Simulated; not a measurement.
# AlC6O6, a composed functional: a self-consistent calculation at fixed positions

Program: an electronic-structure code (development build), plane waves with its own PAW datasets. The system is an isolated atom, molecule or cluster in a periodic box.

## Input

Lengths are in Å, energies in eV and positions fractional. Keys for the starting density, mixing and convergence are left out.

```yaml
crystal:
  lattice:
    - [14.849751, 0.0, 0.0]
    - [0.0, 14.849751, 0.0]
    - [0.0, 0.0, 14.849751]
  atoms:
    - { symbol: Al, position: [0.5, 0.5, 0.5] }
    - { symbol: C, position: [0.621362118, 0.5, 0.5] }
    - { symbol: O, position: [0.698804496, 0.5, 0.5] }
    - { symbol: C, position: [0.5, 0.621362118, 0.5] }
    - { symbol: O, position: [0.5, 0.698804496, 0.5] }
    - { symbol: C, position: [0.378637882, 0.5, 0.5] }
    - { symbol: O, position: [0.301195504, 0.5, 0.5] }
    - { symbol: C, position: [0.5, 0.378637882, 0.5] }
    - { symbol: O, position: [0.5, 0.301195504, 0.5] }
    - { symbol: C, position: [0.5, 0.5, 0.621362118] }
    - { symbol: O, position: [0.5, 0.5, 0.698804496] }
    - { symbol: C, position: [0.5, 0.5, 0.378637882] }
    - { symbol: O, position: [0.5, 0.5, 0.301195504] }
kpoints:
  mp_grid: { grid: [1, 1, 1], shift: [0.0, 0.0, 0.0] }
magnetization:
  spin_polarized: false
scf:
  occupations: { method: fermi_dirac, width: 0.0387 }
  lower_state_search: "off"
hamiltonian:
  pseudopotentials: { kind: paw }
  xc:
    exchange: { pbe: { weight: 1.0, kappa: 0.774, mu: 0.2514 } }
    correlation: pbesol
basis:
  ecutwfc: 420
```

## Result

- Free energy: -5475.5570 eV per cell, -421.1967 eV per atom (its zero depends on the PAW datasets)
- Energy extrapolated to zero smearing: -5475.4765 eV per cell
- Valence electrons: 63
- k-points at the start of the run: 1
- Spin: not polarised

Electrons near each atom are the smooth valence density's integral over a sphere (radii in Å: Al 1.40, C 1.06, O 0.95). The spheres may overlap, only waves up to 11 Å⁻¹ are summed, and the values aren't ionic charges.

| Atom | Electrons |
|---|---|
| Al 1 | 5.26 |
| C 2 | 4.93 |
| O 3 | 5.97 |
| C 4 | 4.93 |
| O 5 | 5.97 |
| C 6 | 4.93 |
| O 7 | 5.97 |
| C 8 | 4.93 |
| O 9 | 5.97 |
| C 10 | 4.93 |
| O 11 | 5.97 |
| C 12 | 4.93 |
| O 13 | 5.97 |

Long-wave Fourier components of the smooth valence density, as its integral over the cell times exp(-iG·r), in electrons:

| h k l | d, Å | Re | Im |
|---|---|---|---|
| 0 0 1 | 14.850 | -51.4 | 0.00 |
| 0 1 0 | 14.850 | -51.4 | 0.00 |
| 1 0 0 | 14.850 | -51.4 | 0.00 |
| 0 1 1 | 10.500 | 40.1 | 0.00 |
| 0 1 -1 | 10.500 | 40.1 | 0.00 |
| 1 0 1 | 10.500 | 40.1 | 0.00 |
| 1 0 -1 | 10.500 | 40.1 | 0.00 |
| 1 1 0 | 10.500 | 40.1 | 0.00 |
| 1 -1 0 | 10.500 | 40.1 | 0.00 |
| 1 1 1 | 8.573 | -29.2 | 0.00 |
| 1 1 -1 | 8.573 | -29.2 | 0.00 |
| 1 -1 1 | 8.573 | -29.2 | 0.00 |
| 1 -1 -1 | 8.573 | -29.2 | 0.00 |
| 0 0 2 | 7.425 | 30.7 | 0.00 |

This state isn't known to be the ground state.
